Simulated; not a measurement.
# TeSm, PBE with spin-orbit coupling: a self-consistent calculation at fixed positions

Program: an electronic-structure code (development build), plane waves with its own PAW datasets. The cell is a known structure type with other elements put in, at an estimated volume. It was generated, and needn't be a real material.

## Input

Lengths are in Å, energies in eV and positions fractional. Keys for the starting density, mixing and convergence are left out.

```yaml
crystal:
  lattice:
    - [0.0, 3.188898, 3.188898]
    - [3.188898, 0.0, 3.188898]
    - [3.188898, 3.188898, 0.0]
  atoms:
    - { symbol: Te, position: [0.5, 0.5, 0.5] }
    - { symbol: Sm, position: [0.0, 0.0, 0.0], spin: 5, spin_axis: [0.70711, 0.70711, 0.0] }
kpoints:
  mp_grid: { grid: [5, 5, 5], shift: [0.0, 0.0, 0.0] }
magnetization:
  noncollinear: true
  spin_orbit: true
scf:
  occupations: { method: fermi_dirac }
hamiltonian:
  pseudopotentials: { kind: paw_fr }
  xc: pbe
basis:
  ecutwfc: 420
```

## Result

- Free energy: -15239.1615 eV per cell, -7619.5807 eV per atom (its zero depends on the PAW datasets)
- Energy extrapolated to zero smearing: -15239.0436 eV per cell
- Valence electrons: 32
- k-points at the start of the run: 27
- Spin: spinor wavefunctions
- Total spin moment of the cell: about (4.2, 4.2, 0.0) μB

Electrons near each atom are the smooth valence density's integral over a sphere (radii in Å: Te 1.40, Sm 1.40). The spheres may overlap, only waves up to 11 Å⁻¹ are summed, and the values aren't ionic charges. The spin moments are the program's own, under a smooth weight round each atom that overlaps its neighbours', so an atom can show some of a neighbour's spin and they needn't add up to the total.

| Atom | Electrons | Spin moment (x, y, z), μB |
|---|---|---|
| Te 1 | 14.27 | -0.02, -0.02, 0.00 |
| Sm 2 | 13.75 | 3.77, 3.77, 0.00 |

Long-wave Fourier components of the smooth valence density, as its integral over the cell times exp(-iG·r), in electrons:

| h k l | d, Å | Re | Im |
|---|---|---|---|
| 0 0 1 | 3.682 | -0.70 | 0.00 |
| 0 1 0 | 3.682 | -0.70 | 0.00 |
| 1 0 0 | 3.682 | -0.70 | 0.00 |
| 1 1 1 | 3.682 | -0.70 | 0.00 |
| 0 1 1 | 3.189 | 19.2 | 0.00 |
| 1 0 1 | 3.189 | 19.2 | 0.00 |
| 1 1 0 | 3.189 | 19.2 | 0.00 |
| 0 1 -1 | 2.255 | 13.3 | 0.00 |
| 1 0 -1 | 2.255 | 13.3 | 0.00 |
| 1 1 2 | 2.255 | 13.3 | 0.00 |
| 1 -1 0 | 2.255 | 13.3 | 0.00 |
| 1 2 1 | 2.255 | 13.3 | 0.00 |
| 2 1 1 | 2.255 | 13.3 | 0.00 |
| 0 1 2 | 1.923 | -0.72 | 0.00 |

This state isn't known to be the ground state. An open f shell has many self-consistent states, and a run often ends in a higher one.
